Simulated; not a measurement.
# YCl6LiCs2, a composed functional: a self-consistent calculation at fixed positions

Program: an electronic-structure code (development build), plane waves with its own PAW datasets. The cell is strained, with displaced atoms. It was generated, and needn't be a real material.

## Input

Lengths are in Å, energies in eV and positions fractional. Keys for the starting density, mixing and convergence are left out.

```yaml
crystal:
  lattice:
    - [0.018195, 5.309696, 5.388297]
    - [5.19775, 0.089968, 5.316524]
    - [5.167068, 5.207241, 0.12065]
  atoms:
    - { symbol: "Y", position: [0.011773, 0.981219, 0.022741] }
    - { symbol: Cl, position: [0.762649, 0.244991, 0.246315] }
    - { symbol: Cl, position: [0.259188, 0.751015, 0.255016] }
    - { symbol: Cl, position: [0.283149, 0.701503, 0.746252] }
    - { symbol: Cl, position: [0.737803, 0.273477, 0.782936] }
    - { symbol: Cl, position: [0.197451, 0.267846, 0.766274] }
    - { symbol: Cl, position: [0.721161, 0.733436, 0.21644] }
    - { symbol: Li, position: [0.489162, 0.494561, 0.518198] }
    - { symbol: Cs, position: [0.2669, 0.25203, 0.249477] }
    - { symbol: Cs, position: [0.787639, 0.78305, 0.752925] }
kpoints:
  mp_grid: { grid: [3, 3, 3], shift: [0.5, 0.0, 0.0] }
magnetization:
  spin_polarized: false
scf:
  occupations: { method: fermi_dirac }
  lower_state_search: "off"
hamiltonian:
  pseudopotentials: { kind: paw }
  xc: { exchange: rpbe, correlation: pbe }
basis:
  ecutwfc: 420
```

## Result

- Free energy: -21941.2379 eV per cell, -2194.1238 eV per atom (its zero depends on the PAW datasets)
- Energy extrapolated to zero smearing: -21941.2379 eV per cell
- Valence electrons: 74
- k-points at the start of the run: 14
- Spin: not polarised

Electrons near each atom are the smooth valence density's integral over a sphere (radii in Å: Y 1.40, Cl 1.28, Li 1.40, Cs 1.40). The spheres may overlap, only waves up to 11 Å⁻¹ are summed, and the values aren't ionic charges.

| Atom | Electrons |
|---|---|
| Y 1 | 8.85 |
| Cl 2 | 6.29 |
| Cl 3 | 6.30 |
| Cl 4 | 6.27 |
| Cl 5 | 6.27 |
| Cl 6 | 6.29 |
| Cl 7 | 6.27 |
| Li 8 | 2.69 |
| Cs 9 | 6.71 |
| Cs 10 | 6.73 |

Long-wave Fourier components of the smooth valence density, as its integral over the cell times exp(-iG·r), in electrons:

| h k l | d, Å | Re | Im |
|---|---|---|---|
| 1 1 1 | 6.120 | 1.98 | -1.01 |
| 1 0 0 | 6.092 | 6.32 | -0.52 |
| 0 1 0 | 5.984 | 3.60 | 0.58 |
| 0 0 1 | 5.937 | 9.12 | -0.90 |
| 1 1 0 | 5.289 | 10.6 | 0.52 |
| 1 0 1 | 5.211 | 9.12 | 3.65 |
| 0 1 1 | 5.173 | 9.37 | -2.83 |
| 2 1 1 | 3.782 | 8.25 | -9.03 |
| 1 2 1 | 3.716 | 7.56 | -10.1 |
| 1 0 -1 | 3.681 | 7.93 | 0.32 |
| 1 -1 0 | 3.676 | 7.81 | 2.64 |
| 1 1 2 | 3.666 | 6.49 | 0.80 |
| 0 1 -1 | 3.646 | 7.18 | 2.46 |
| 2 2 1 | 3.219 | 6.76 | -1.14 |

This state isn't known to be the ground state.
